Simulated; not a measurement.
# Ag3Bi3S6, LDA: a self-consistent calculation at fixed positions

Program: an electronic-structure code (development build), plane waves with its own PAW datasets. The cell is strained, with displaced atoms. It was generated, and needn't be a real material.

## Input

Lengths are in Å, energies in eV and positions fractional. Keys for the starting density, mixing and convergence are left out.

```yaml
crystal:
  lattice:
    - [2.014338, 3.324876, 0.205214]
    - [-2.05235, 3.346822, 0.167196]
    - [0.178041, 1.006909, 19.48835]
  atoms:
    - { symbol: Ag, position: [0.986528, 0.959496, 0.00078] }
    - { symbol: Ag, position: [0.414099, 0.419574, 0.658513] }
    - { symbol: Ag, position: [0.700608, 0.709125, 0.323541] }
    - { symbol: Bi, position: [0.008164, 0.031909, 0.497679] }
    - { symbol: Bi, position: [0.384096, 0.327604, 0.15506] }
    - { symbol: Bi, position: [0.730939, 0.664377, 0.837232] }
    - { symbol: S, position: [0.017701, 0.950351, 0.255219] }
    - { symbol: S, position: [0.061723, 0.917589, 0.742051] }
    - { symbol: S, position: [0.403107, 0.268312, 0.936548] }
    - { symbol: S, position: [0.68307, 0.617785, 0.067282] }
    - { symbol: S, position: [0.351261, 0.316408, 0.408775] }
    - { symbol: S, position: [0.646623, 0.742705, 0.579442] }
kpoints:
  mp_grid: { grid: [5, 5, 1], shift: [0.0, 0.0, 0.5] }
magnetization:
  spin_polarized: false
scf:
  occupations: { method: fermi_dirac }
  lower_state_search: "off"
hamiltonian:
  pseudopotentials: { kind: paw }
  xc: lda
basis:
  ecutwfc: 420
```

## Result

- Free energy: -63849.5509 eV per cell, -5320.7959 eV per atom (its zero depends on the PAW datasets)
- Energy extrapolated to zero smearing: -63849.5254 eV per cell
- Valence electrons: 138
- k-points at the start of the run: 13
- Spin: not polarised

Electrons near each atom are the smooth valence density's integral over a sphere (radii in Å: Ag 1.40, Bi 1.40, S 1.32). The spheres may overlap, only waves up to 11 Å⁻¹ are summed, and the values aren't ionic charges.

| Atom | Electrons |
|---|---|
| Ag 1 | 18.17 |
| Ag 2 | 18.09 |
| Ag 3 | 18.14 |
| Bi 4 | 12.73 |
| Bi 5 | 12.70 |
| Bi 6 | 12.66 |
| S 7 | 5.35 |
| S 8 | 5.26 |
| S 9 | 5.25 |
| S 10 | 5.39 |
| S 11 | 5.24 |
| S 12 | 5.40 |

Long-wave Fourier components of the smooth valence density, as the integral over the cell of the density times exp(-iG·r), in electrons:

| h k l | d, Å | Re | Im |
|---|---|---|---|
| 0 0 1 | 19.399 | 1.60 | -1.49 |
| 0 0 2 | 9.700 | 3.97 | -2.36 |
| 0 0 3 | 6.466 | 18.5 | 3.15 |
| 0 0 4 | 4.850 | 0.80 | -4.87 |
| 0 0 5 | 3.880 | -2.90 | -3.33 |
| 0 1 0 | 3.487 | -0.58 | 10.0 |
| 0 1 1 | 3.457 | 9.26 | -5.43 |
| 1 0 0 | 3.449 | -2.74 | 9.20 |
| 1 0 1 | 3.438 | 13.6 | -0.50 |
| 0 1 -1 | 3.409 | 3.62 | 7.49 |
| 1 0 -1 | 3.354 | 2.89 | 4.16 |
| 1 1 1 | 3.334 | -2.53 | 15.9 |
| 1 0 2 | 3.326 | -0.04 | 7.86 |
| 0 1 2 | 3.324 | 3.06 | 1.55 |

This state isn't known to be the ground state.
